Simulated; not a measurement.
# Pt4P8, r2SCAN: a self-consistent calculation at fixed positions

Program: an electronic-structure code (development build), plane waves with its own PAW datasets. The cell is a slab in vacuum. It was generated, and needn't be a real material.

## Input

Lengths are in Å, energies in eV and positions fractional. Keys for the starting density, mixing and convergence are left out.

```yaml
crystal:
  lattice:
    - [5.756464, 0.0, 0.0]
    - [-0.001218, 5.784462, 0.0]
    - [0.0, 0.0, 13.062271]
  atoms:
    - { symbol: Pt, position: [0.982557, 0.99469, 0.103496] }
    - { symbol: Pt, position: [0.491068, 0.021154, 0.323804] }
    - { symbol: Pt, position: [0.492081, 0.502486, 0.1161] }
    - { symbol: Pt, position: [0.998596, 0.503566, 0.323718] }
    - { symbol: P, position: [0.386062, 0.393887, 0.285428] }
    - { symbol: P, position: [0.152439, 0.621121, 0.063987] }
    - { symbol: P, position: [0.88622, 0.11596, 0.385215] }
    - { symbol: P, position: [0.624363, 0.891854, 0.164255] }
    - { symbol: P, position: [0.622256, 0.639513, 0.387371] }
    - { symbol: P, position: [0.88278, 0.389719, 0.163553] }
    - { symbol: P, position: [0.130073, 0.902912, 0.27594] }
    - { symbol: P, position: [0.348929, 0.129336, 0.055422] }
kpoints:
  mp_grid: { grid: [3, 3, 1], shift: [0.5, 0.5, 0.0] }
magnetization:
  spin_polarized: false
scf:
  occupations: { method: gaussian, width: 0.0116 }
  lower_state_search: "off"
hamiltonian:
  pseudopotentials: { kind: paw }
  xc: r2scan
basis:
  ecutwfc: 500
```

## Result

- Free energy: -56221.7061 eV per cell, -4685.1422 eV per atom (its zero depends on the PAW datasets)
- Energy extrapolated to zero smearing: -56221.7061 eV per cell
- Valence electrons: 112
- k-points at the start of the run: 5
- Spin: not polarised

Electrons near each atom are the smooth valence density's integral over a sphere (radii in Å: Pt 1.40, P 1.39). The spheres may overlap, only waves up to 11 Å⁻¹ are summed, and the values aren't ionic charges.

| Atom | Electrons |
|---|---|
| Pt 1 | 17.27 |
| Pt 2 | 17.35 |
| Pt 3 | 17.36 |
| Pt 4 | 17.22 |
| P 5 | 4.87 |
| P 6 | 4.75 |
| P 7 | 4.43 |
| P 8 | 4.76 |
| P 9 | 4.43 |
| P 10 | 4.73 |
| P 11 | 4.74 |
| P 12 | 4.48 |

Long-wave Fourier components of the smooth valence density, as the integral over the cell of the density times exp(-iG·r), in electrons:

| h k l | d, Å | Re | Im |
|---|---|---|---|
| 0 0 1 | 13.062 | 16.0 | -80.4 |
| 0 0 2 | 6.531 | -17.3 | -7.32 |
| 0 1 0 | 5.785 | 0.26 | -0.92 |
| 1 0 0 | 5.756 | -0.08 | -0.89 |
| 0 1 1 | 5.289 | -0.28 | 1.75 |
| 0 1 -1 | 5.289 | 1.52 | 0.17 |
| 1 0 1 | 5.268 | 1.08 | -3.70 |
| 1 0 -1 | 5.268 | 0.55 | -5.39 |
| 0 0 3 | 4.354 | 17.2 | -25.0 |
| 0 1 2 | 4.330 | 4.01 | 1.63 |
| 0 1 -2 | 4.330 | 0.20 | 0.33 |
| 1 0 2 | 4.319 | 1.10 | -0.32 |
| 1 0 -2 | 4.319 | 2.87 | -0.46 |
| 1 -1 0 | 4.081 | 1.18 | -0.12 |

This state isn't known to be the ground state.
